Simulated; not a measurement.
# Na, PBE: a self-consistent calculation at fixed positions

Program: an electronic-structure code (development build), plane waves with its own PAW datasets. The cell is a known structure type with other elements put in, then strained and with its atoms displaced. It was generated, and needn't be a real material.

## Input

Lengths are in Å, energies in eV and positions fractional. Keys for the starting density, mixing and convergence are left out.

```yaml
crystal:
  lattice:
    - [-2.180896, 2.236989, 2.223447]
    - [2.187851, -2.215208, 2.208621]
    - [2.161938, 2.19625, -2.201665]
  atoms:
    - { symbol: Na, position: [0.947202, 0.937774, 0.948525] }
kpoints:
  mp_grid: { grid: [6, 6, 6], shift: [0.0, 0.0, 0.5] }
magnetization:
  spin_polarized: false
scf:
  occupations: { method: fermi_dirac }
  lower_state_search: "off"
hamiltonian:
  pseudopotentials: { kind: paw }
  xc: pbe
basis:
  ecutwfc: 420
```

## Result

- Free energy: -1486.4060 eV per cell, -1486.4060 eV per atom (its zero depends on the PAW datasets)
- Energy extrapolated to zero smearing: -1486.3975 eV per cell
- Valence electrons: 9
- k-points at the start of the run: 108
- Spin: not polarised

Electrons near each atom are the smooth valence density's integral over a sphere (radii in Å: Na 1.40). The spheres may overlap, only waves up to 11 Å⁻¹ are summed, and the values aren't ionic charges.

| Atom | Electrons |
|---|---|
| Na 1 | 8.19 |

Long-wave Fourier components of the smooth valence density, as its integral over the cell times exp(-iG·r), in electrons:

| h k l | d, Å | Re | Im |
|---|---|---|---|
| 1 0 0 | 3.150 | 6.38 | 2.20 |
| 0 1 -1 | 3.119 | 6.70 | 0.45 |
| 1 -1 0 | 3.118 | 6.71 | -0.40 |
| 0 1 0 | 3.109 | 6.21 | 2.56 |
| 1 0 -1 | 3.099 | 6.70 | 0.06 |
| 0 0 1 | 3.091 | 6.35 | 2.13 |
| 1 -1 1 | 2.216 | 5.54 | 1.50 |
| 1 1 -1 | 2.216 | 5.28 | 2.23 |
| 1 -1 -1 | 2.175 | 5.26 | -2.12 |
| 2 -1 0 | 1.814 | 4.74 | 1.33 |
| 2 0 -1 | 1.810 | 4.63 | 1.64 |
| 1 1 0 | 1.809 | 3.68 | 3.25 |
| 1 0 1 | 1.806 | 3.89 | 2.99 |
| 1 -2 1 | 1.804 | 4.86 | -0.62 |

This state isn't known to be the ground state.
